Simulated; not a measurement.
# Au2Sm2, PBE: a self-consistent calculation at fixed positions

Program: an electronic-structure code (development build), plane waves with its own PAW datasets. The cell is strained, with displaced atoms. It was generated, and needn't be a real material.

## Input

Lengths are in Å, energies in eV and positions fractional. Keys for the starting density, mixing and convergence are left out.

```yaml
crystal:
  lattice:
    - [7.170477, -0.101622, -0.135532]
    - [-0.050811, 3.580446, -0.038169]
    - [-0.067766, -0.038169, 3.680522]
  atoms:
    - { symbol: Au, position: [0.013281, 0.997459, 0.996824] }
    - { symbol: Au, position: [0.501357, 0.010312, 0.990088] }
    - { symbol: Sm, position: [0.260497, 0.521465, 0.489874] }
    - { symbol: Sm, position: [0.744656, 0.50623, 0.509594] }
kpoints:
  mp_grid: { grid: [3, 5, 5], shift: [0.0, 0.5, 0.0] }
magnetization:
  spin_polarized: false
scf:
  occupations: { method: fermi_dirac }
  lower_state_search: "off"
hamiltonian:
  pseudopotentials: { kind: paw }
  xc: pbe
basis:
  ecutwfc: 420
```

## Result

- Free energy: -42781.8910 eV per cell, -10695.4727 eV per atom (its zero depends on the PAW datasets)
- Energy extrapolated to zero smearing: -42781.1132 eV per cell
- Valence electrons: 70
- k-points at the start of the run: 38
- Spin: not polarised

Electrons near each atom are the smooth valence density's integral over a sphere (radii in Å: Au 1.40, Sm 1.40). The spheres may overlap, only waves up to 11 Å⁻¹ are summed, and the values aren't ionic charges.

| Atom | Electrons |
|---|---|
| Au 1 | 17.87 |
| Au 2 | 17.92 |
| Sm 3 | 13.75 |
| Sm 4 | 13.73 |

Long-wave Fourier components of the smooth valence density, as its integral over the cell times exp(-iG·r), in electrons:

| h k l | d, Å | Re | Im |
|---|---|---|---|
| 1 0 0 | 7.165 | -1.46 | -1.28 |
| 0 0 1 | 3.678 | 6.76 | 1.10 |
| 2 0 0 | 3.582 | 6.65 | -1.82 |
| 0 1 0 | 3.579 | 6.80 | 1.11 |
| 1 0 -1 | 3.323 | 2.10 | -0.44 |
| 1 -1 0 | 3.239 | 0.01 | -1.94 |
| 1 0 1 | 3.223 | -0.21 | -1.45 |
| 1 1 0 | 3.165 | 1.79 | -0.10 |
| 2 0 -1 | 2.616 | 34.9 | -3.21 |
| 0 1 -1 | 2.593 | 34.8 | -2.62 |
| 2 -1 0 | 2.569 | 34.4 | -0.54 |
| 0 1 1 | 2.537 | 34.1 | -0.90 |
| 2 0 1 | 2.519 | 33.7 | -1.43 |
| 2 1 0 | 2.496 | 33.1 | -3.91 |

This state isn't known to be the ground state.
